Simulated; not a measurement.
# K2Si2O8H4, a composed functional: a self-consistent calculation at fixed positions

Program: an electronic-structure code (development build), plane waves with its own PAW datasets. The cell is a known structure type with other elements put in, at an estimated volume. It was generated, and needn't be a real material.

## Input

Lengths are in Å, energies in eV and positions fractional. Keys for the starting density, mixing and convergence are left out.

```yaml
crystal:
  lattice:
    - [0.0, 5.183503, 3.425878]
    - [0.0, -5.183503, 3.425878]
    - [5.228188, 0.0, -3.425878]
  atoms:
    - { symbol: K, position: [0.512, 0.512, 0.0] }
    - { symbol: K, position: [0.262, 0.762, 0.5] }
    - { symbol: Si, position: [0.0, 0.0, 0.0] }
    - { symbol: Si, position: [0.75, 0.25, 0.5] }
    - { symbol: O, position: [0.2815, 0.2125, 0.232] }
    - { symbol: O, position: [0.9805, 0.0495, 0.768] }
    - { symbol: O, position: [0.7995, 0.2305, 0.268] }
    - { symbol: O, position: [0.9625, 0.5315, 0.732] }
    - { symbol: O, position: [0.958, 0.726, 0.931] }
    - { symbol: O, position: [0.795, 0.027, 0.069] }
    - { symbol: O, position: [0.777, 0.045, 0.569] }
    - { symbol: O, position: [0.476, 0.208, 0.431] }
    - { symbol: H, position: [0.284, 0.359, 0.376] }
    - { symbol: H, position: [0.983, 0.908, 0.624] }
    - { symbol: H, position: [0.658, 0.233, 0.124] }
    - { symbol: H, position: [0.109, 0.534, 0.876] }
kpoints:
  mp_grid: { grid: [4, 4, 4], shift: [0.0, 0.0, 0.5] }
magnetization:
  spin_polarized: false
scf:
  occupations: { method: fermi_dirac }
  lower_state_search: "off"
hamiltonian:
  pseudopotentials: { kind: paw }
  xc:
    exchange: { pbe: { weight: 1.0, kappa: 0.924, mu: 0.2461 } }
    correlation: pbe
basis:
  ecutwfc: 420
```

## Result

- Free energy: -8974.8489 eV per cell, -560.9281 eV per atom (its zero depends on the PAW datasets)
- Energy extrapolated to zero smearing: -8974.7828 eV per cell
- Valence electrons: 78
- k-points at the start of the run: 15
- Spin: not polarised

Electrons near each atom are the smooth valence density's integral over a sphere (radii in Å: K 1.40, Si 1.40, O 0.95, H 0.66). The spheres may overlap, only waves up to 11 Å⁻¹ are summed, and the values aren't ionic charges.

| Atom | Electrons |
|---|---|
| K 1 | 7.88 |
| K 2 | 7.88 |
| Si 3 | 9.25 |
| Si 4 | 9.25 |
| O 5 | 6.11 |
| O 6 | 6.11 |
| O 7 | 6.11 |
| O 8 | 6.11 |
| O 9 | 6.03 |
| O 10 | 6.03 |
| O 11 | 6.03 |
| O 12 | 6.03 |
| H 13 | 0.86 |
| H 14 | 0.86 |
| H 15 | 0.86 |
| H 16 | 0.86 |

Long-wave Fourier components of the smooth valence density, as its integral over the cell times exp(-iG·r), in electrons:

| h k l | d, Å | Re | Im |
|---|---|---|---|
| 1 0 0 | 5.016 | 9.10 | 8.51 |
| 0 1 0 | 5.016 | 8.51 | -9.10 |
| 0 1 -1 | 5.016 | 9.10 | 8.51 |
| 1 0 -1 | 5.016 | 8.51 | -9.10 |
| 1 -1 1 | 3.681 | 17.8 | 0.00 |
| 1 -1 -1 | 3.681 | 17.8 | 0.00 |
| 0 1 1 | 2.976 | -17.6 | 2.11 |
| 0 1 -2 | 2.976 | 2.11 | 17.6 |
| 1 0 1 | 2.976 | 2.11 | 17.6 |
| 1 0 -2 | 2.976 | -17.6 | 2.11 |
| 1 -2 0 | 2.959 | 1.08 | 15.0 |
| 1 -2 1 | 2.959 | -15.0 | 1.08 |
| 2 -1 0 | 2.959 | -15.0 | -1.08 |
| 2 -1 -1 | 2.959 | 1.08 | -15.0 |

This state isn't known to be the ground state.
